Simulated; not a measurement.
# CaSi6, a composed functional: a self-consistent calculation at fixed positions

Program: an electronic-structure code (development build), plane waves with its own PAW datasets. The cell is a known structure type with other elements put in, at an estimated volume, with no exact symmetry. It was generated, and needn't be a real material.

## Input

Lengths are in Å, energies in eV and positions fractional. Keys for the starting density, mixing and convergence are left out.

```yaml
crystal:
  lattice:
    - [5.00508601, 0.02070154, 0.03421421]
    - [0.02070154, 4.93742859, 0.04993767]
    - [0.03421421, 0.04993767, 4.9667153]
  atoms:
    - { symbol: Ca, position: [0.511662, 0.499219, 0.484163] }
    - { symbol: Si, position: [0.039066, 0.000424, 0.301159] }
    - { symbol: Si, position: [0.978545, 0.998759, 0.712079] }
    - { symbol: Si, position: [0.332074, 0.987251, 0.991119] }
    - { symbol: Si, position: [0.729612, 0.983167, 0.039575] }
    - { symbol: Si, position: [0.985246, 0.278928, 0.993886] }
    - { symbol: Si, position: [0.018758, 0.72215, 0.03125] }
kpoints:
  mp_grid: { grid: [4, 4, 4], shift: [0.0, 0.0, 0.0] }
magnetization:
  spin_polarized: false
scf:
  occupations: { method: fermi_dirac }
  lower_state_search: "off"
hamiltonian:
  pseudopotentials: { kind: paw }
  xc:
    exchange: { pbe: { weight: 1.0, kappa: 0.526, mu: 0.1797 } }
    correlation: lda
basis:
  ecutwfc: 420
```

## Result

- Free energy: -5657.3316 eV per cell, -808.1902 eV per atom (its zero depends on the PAW datasets)
- Energy extrapolated to zero smearing: -5657.2529 eV per cell
- Valence electrons: 34
- k-points at the start of the run: 36
- Spin: not polarised

Electrons near each atom are the smooth valence density's integral over a sphere (radii in Å: Ca 1.40, Si 1.40). The spheres may overlap, only waves up to 11 Å⁻¹ are summed, and the values aren't ionic charges.

| Atom | Electrons |
|---|---|
| Ca 1 | 8.34 |
| Si 2 | 5.05 |
| Si 3 | 4.83 |
| Si 4 | 4.60 |
| Si 5 | 5.29 |
| Si 6 | 4.85 |
| Si 7 | 5.08 |

Long-wave Fourier components of the smooth valence density, as its integral over the cell times exp(-iG·r), in electrons:

| h k l | d, Å | Re | Im |
|---|---|---|---|
| 1 0 0 | 5.005 | 1.06 | 0.58 |
| 0 0 1 | 4.966 | 1.25 | -1.62 |
| 0 1 0 | 4.937 | 1.88 | 0.48 |
| 1 0 1 | 3.549 | 7.55 | 0.19 |
| 0 1 1 | 3.537 | 8.56 | 0.71 |
| 1 1 0 | 3.529 | 8.31 | -0.46 |
| 1 0 -1 | 3.501 | 7.74 | -0.65 |
| 1 -1 0 | 3.500 | 7.63 | -0.36 |
| 0 1 -1 | 3.466 | 7.53 | -0.07 |
| 1 1 1 | 2.909 | -6.46 | -0.01 |
| 1 -1 -1 | 2.867 | -6.45 | 1.15 |
| 1 -1 1 | 2.855 | -7.13 | 0.13 |
| 1 1 -1 | 2.845 | -6.49 | 0.95 |
| 2 0 0 | 2.502 | 6.39 | -0.46 |

This state isn't known to be the ground state.
